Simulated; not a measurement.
# Lu2B2Al, r2SCAN: a self-consistent calculation at fixed positions

Program: an electronic-structure code (development build), plane waves with its own PAW datasets. The cell is a known structure type with other elements put in, at an estimated volume. It was generated, and needn't be a real material.

## Input

Lengths are in Å, energies in eV and positions fractional. Keys for the starting density, mixing and convergence are left out.

```yaml
crystal:
  lattice:
    - [0.0, 0.0, 3.774614]
    - [3.969901, -2.670815, 1.887307]
    - [3.969901, 2.670815, -1.887307]
  atoms:
    - { symbol: Lu, position: [0.5, 0.71113, 0.71113] }
    - { symbol: Lu, position: [0.5, 0.28887, 0.28887] }
    - { symbol: B, position: [0.7893, 0.7107, 0.2893] }
    - { symbol: B, position: [0.2107, 0.2893, 0.7107] }
    - { symbol: Al, position: [0.0, 0.0, 0.0] }
kpoints:
  mp_grid: { grid: [6, 4, 4], shift: [0.5, 0.0, 0.0] }
magnetization:
  spin_polarized: false
scf:
  occupations: { method: gaussian, width: 0.037 }
  lower_state_search: "off"
hamiltonian:
  pseudopotentials: { kind: paw }
  xc: r2scan
basis:
  ecutwfc: 500
```

## Result

- Free energy: -30342.2207 eV per cell, -6068.4441 eV per atom (its zero depends on the PAW datasets)
- Energy extrapolated to zero smearing: -30342.2199 eV per cell
- Valence electrons: 59
- k-points at the start of the run: 30
- Spin: not polarised

Electrons near each atom are the smooth valence density's integral over a sphere (radii in Å: Lu 1.40, B 1.15, Al 1.40). The spheres may overlap, only waves up to 11 Å⁻¹ are summed, and the values aren't ionic charges.

| Atom | Electrons |
|---|---|
| Lu 1 | 22.94 |
| Lu 2 | 22.94 |
| B 3 | 2.57 |
| B 4 | 2.57 |
| Al 5 | 2.27 |

Long-wave Fourier components of the smooth valence density, as its integral over the cell times exp(-iG·r), in electrons:

| h k l | d, Å | Re | Im |
|---|---|---|---|
| 0 1 0 | 4.432 | -9.51 | 0.00 |
| 0 0 1 | 4.432 | -9.51 | 0.00 |
| 0 1 1 | 3.970 | -29.8 | 0.00 |
| 1 0 -1 | 3.409 | 6.33 | 0.00 |
| 1 1 0 | 3.409 | 6.33 | 0.00 |
| 1 0 0 | 3.083 | -33.6 | 0.00 |
| 1 1 -1 | 3.083 | -33.6 | 0.00 |
| 0 1 -1 | 2.671 | 30.0 | 0.00 |
| 1 0 -2 | 2.435 | 26.9 | 0.00 |
| 1 1 1 | 2.435 | 26.9 | 0.00 |
| 1 2 0 | 2.435 | 26.9 | 0.00 |
| 1 -1 -1 | 2.435 | 26.9 | 0.00 |
| 0 2 1 | 2.372 | 19.3 | 0.00 |
| 0 1 2 | 2.372 | 19.3 | 0.00 |

This state isn't known to be the ground state.
